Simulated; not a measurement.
# Ce4Se3O4, PBE: a self-consistent calculation at fixed positions

Program: an electronic-structure code (development build), plane waves with its own PAW datasets. The cell is disordered. It was generated, and needn't be a real material.

## Input

Lengths are in Å, energies in eV and positions fractional. Keys for the starting density, mixing and convergence are left out.

```yaml
crystal:
  lattice:
    - [6.262516, -0.515099, 0.729198]
    - [1.313852, 7.011409, 0.181555]
    - [0.692619, -0.533271, 5.829198]
  atoms:
    - { symbol: Ce, position: [0.318782, 0.946896, 0.757241] }
    - { symbol: Ce, position: [0.698428, 0.233492, 0.931146] }
    - { symbol: Ce, position: [0.814285, 0.625325, 0.5718] }
    - { symbol: Ce, position: [0.009461, 0.090458, 0.345022] }
    - { symbol: Se, position: [0.140594, 0.65392, 0.100511] }
    - { symbol: Se, position: [0.768722, 0.830453, 0.088485] }
    - { symbol: Se, position: [0.451127, 0.352616, 0.510827] }
    - { symbol: O, position: [0.189441, 0.56117, 0.727354] }
    - { symbol: O, position: [0.585631, 0.585423, 0.153078] }
    - { symbol: O, position: [0.271594, 0.354999, 0.15473] }
    - { symbol: O, position: [0.576677, 0.06203, 0.354487] }
kpoints:
  mp_grid: { grid: [3, 3, 3], shift: [0.0, 0.5, 0.0] }
magnetization:
  spin_polarized: false
scf:
  occupations: { method: fermi_dirac }
  lower_state_search: "off"
hamiltonian:
  pseudopotentials: { kind: paw }
  xc: pbe
basis:
  ecutwfc: 420
```

## Result

- Free energy: -44976.2590 eV per cell, -4088.7508 eV per atom (its zero depends on the PAW datasets)
- Energy extrapolated to zero smearing: -44975.6974 eV per cell
- Valence electrons: 120
- k-points at the start of the run: 14
- Spin: not polarised

Electrons near each atom are the smooth valence density's integral over a sphere (radii in Å: Ce 1.40, Se 1.40, O 0.95). The spheres may overlap, only waves up to 11 Å⁻¹ are summed, and the values aren't ionic charges.

| Atom | Electrons |
|---|---|
| Ce 1 | 9.28 |
| Ce 2 | 9.25 |
| Ce 3 | 9.26 |
| Ce 4 | 9.30 |
| Se 5 | 14.88 |
| Se 6 | 14.97 |
| Se 7 | 14.78 |
| O 8 | 5.45 |
| O 9 | 5.41 |
| O 10 | 5.42 |
| O 11 | 5.48 |

Long-wave Fourier components of the smooth valence density, as its integral over the cell times exp(-iG·r), in electrons:

| h k l | d, Å | Re | Im |
|---|---|---|---|
| 0 1 0 | 7.079 | -6.97 | 6.73 |
| 1 0 0 | 6.101 | -5.33 | 1.68 |
| 0 0 1 | 5.712 | 7.02 | -13.9 |
| 1 1 0 | 4.919 | -1.78 | 30.4 |
| 1 0 1 | 4.793 | 17.4 | -1.08 |
| 0 1 -1 | 4.604 | -0.68 | 22.0 |
| 1 -1 0 | 4.372 | 7.85 | -6.86 |
| 0 1 1 | 4.301 | 6.35 | 18.2 |
| 1 1 1 | 4.035 | 10.3 | 9.08 |
| 1 -1 1 | 3.906 | -0.86 | -2.96 |
| 1 0 -1 | 3.740 | 5.28 | 8.55 |
| 0 2 0 | 3.539 | -4.48 | -4.54 |
| 1 1 -1 | 3.481 | -11.1 | 3.86 |
| 1 2 0 | 3.233 | -2.59 | -28.6 |

This state isn't known to be the ground state.
